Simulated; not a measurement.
# O12F4Be7B4, r2SCAN: a self-consistent calculation at fixed positions

Program: an electronic-structure code (development build), plane waves with its own PAW datasets. The cell is a crystal's, with a point defect. It was generated, and needn't be a real material.

## Input

Lengths are in Å, energies in eV and positions fractional. Keys for the starting density, mixing and convergence are left out.

```yaml
crystal:
  lattice:
    - [3.983238, 6.83845, 0.045202]
    - [3.896693, -2.229526, 0.008181]
    - [2.56697, -0.009768, -8.47272]
  atoms:
    - { symbol: O, position: [0.037744, 0.01568, 0.237848] }
    - { symbol: O, position: [0.544655, 0.459026, 0.26297] }
    - { symbol: O, position: [0.473101, 0.535154, 0.743048] }
    - { symbol: O, position: [0.974393, 0.054962, 0.751672] }
    - { symbol: F, position: [0.24888, 0.259592, 0.993728] }
    - { symbol: F, position: [0.751112, 0.765607, 0.008149] }
    - { symbol: F, position: [0.008679, 0.506439, 0.507747] }
    - { symbol: F, position: [0.498916, 0.034119, 0.464921] }
    - { symbol: Be, position: [0.216896, 0.164844, 0.189722] }
    - { symbol: Be, position: [0.023278, 0.580415, 0.311711] }
    - { symbol: Be, position: [0.523615, 0.082014, 0.320753] }
    - { symbol: Be, position: [0.266608, 0.371982, 0.825365] }
    - { symbol: Be, position: [0.794353, 0.87804, 0.811151] }
    - { symbol: Be, position: [0.453695, 0.884127, 0.690533] }
    - { symbol: Be, position: [0.969813, 0.417372, 0.671573] }
    - { symbol: B, position: [0.363258, 0.621723, 0.24362] }
    - { symbol: B, position: [0.880135, 0.093161, 0.231459] }
    - { symbol: B, position: [0.146474, 0.892627, 0.732513] }
    - { symbol: B, position: [0.620677, 0.363994, 0.742729] }
    - { symbol: O, position: [0.273163, 0.005824, 0.772293] }
    - { symbol: O, position: [0.763006, 0.498848, 0.75525] }
    - { symbol: O, position: [0.122746, 0.553165, 0.749877] }
    - { symbol: O, position: [0.635061, 0.060266, 0.749487] }
    - { symbol: O, position: [0.215503, 0.45847, 0.233879] }
    - { symbol: O, position: [0.70825, 0.965482, 0.249746] }
    - { symbol: O, position: [0.346059, 0.960188, 0.245574] }
    - { symbol: O, position: [0.874512, 0.460198, 0.256303] }
kpoints:
  mp_grid: { grid: [3, 4, 2], shift: [0.5, 0.0, 0.0] }
magnetization:
  spin_polarized: false
scf:
  occupations: { method: fermi_dirac }
  lower_state_search: "off"
hamiltonian:
  pseudopotentials: { kind: paw }
  xc: r2scan
basis:
  ecutwfc: 500
```

## Result

- Free energy: -11362.3435 eV per cell, -420.8275 eV per atom (its zero depends on the PAW datasets)
- Energy extrapolated to zero smearing: -11362.1661 eV per cell
- Valence electrons: 126
- k-points at the start of the run: 14
- Spin: not polarised

Electrons near each atom are the smooth valence density's integral over a sphere (radii in Å: O 0.95, F 0.96, Be 1.31, B 1.15). The spheres may overlap, only waves up to 11 Å⁻¹ are summed, and the values aren't ionic charges.

| Atom | Electrons |
|---|---|
| O 1 | 6.04 |
| O 2 | 5.59 |
| O 3 | 6.01 |
| O 4 | 5.92 |
| F 5 | 6.87 |
| F 6 | 6.63 |
| F 7 | 6.88 |
| F 8 | 6.92 |
| Be 9 | 6.35 |
| Be 10 | 3.97 |
| Be 11 | 6.65 |
| Be 12 | 5.04 |
| Be 13 | 3.95 |
| Be 14 | 3.53 |
| Be 15 | 5.38 |
| B 16 | 3.87 |
| B 17 | 4.41 |
| B 18 | 4.85 |
| B 19 | 5.60 |
| O 20 | 6.07 |
| O 21 | 5.98 |
| O 22 | 5.95 |
| O 23 | 6.00 |
| O 24 | 6.01 |
| O 25 | 5.69 |
| O 26 | 5.94 |
| O 27 | 5.63 |

Long-wave Fourier components of the smooth valence density, as the integral over the cell of the density times exp(-iG·r), in electrons:

| h k l | d, Å | Re | Im |
|---|---|---|---|
| 0 0 1 | 8.484 | 0.92 | 0.21 |
| 1 0 0 | 7.833 | 1.13 | -2.54 |
| 1 0 1 | 6.212 | -0.24 | -0.84 |
| 1 0 -1 | 5.386 | 2.24 | -2.27 |
| 0 1 0 | 4.345 | 0.75 | -5.04 |
| 0 1 1 | 4.335 | 1.08 | -2.24 |
| 0 0 2 | 4.242 | -49.5 | 2.14 |
| 1 0 2 | 3.974 | -0.34 | -4.20 |
| 2 0 0 | 3.917 | -2.68 | -4.64 |
| 1 1 1 | 3.866 | 0.51 | 4.36 |
| 1 -1 0 | 3.846 | -0.36 | -0.10 |
| 2 0 1 | 3.766 | -18.5 | 0.41 |
| 1 1 0 | 3.755 | -16.0 | -0.44 |
| 1 -1 -1 | 3.724 | 20.1 | 3.61 |

This state isn't known to be the ground state.
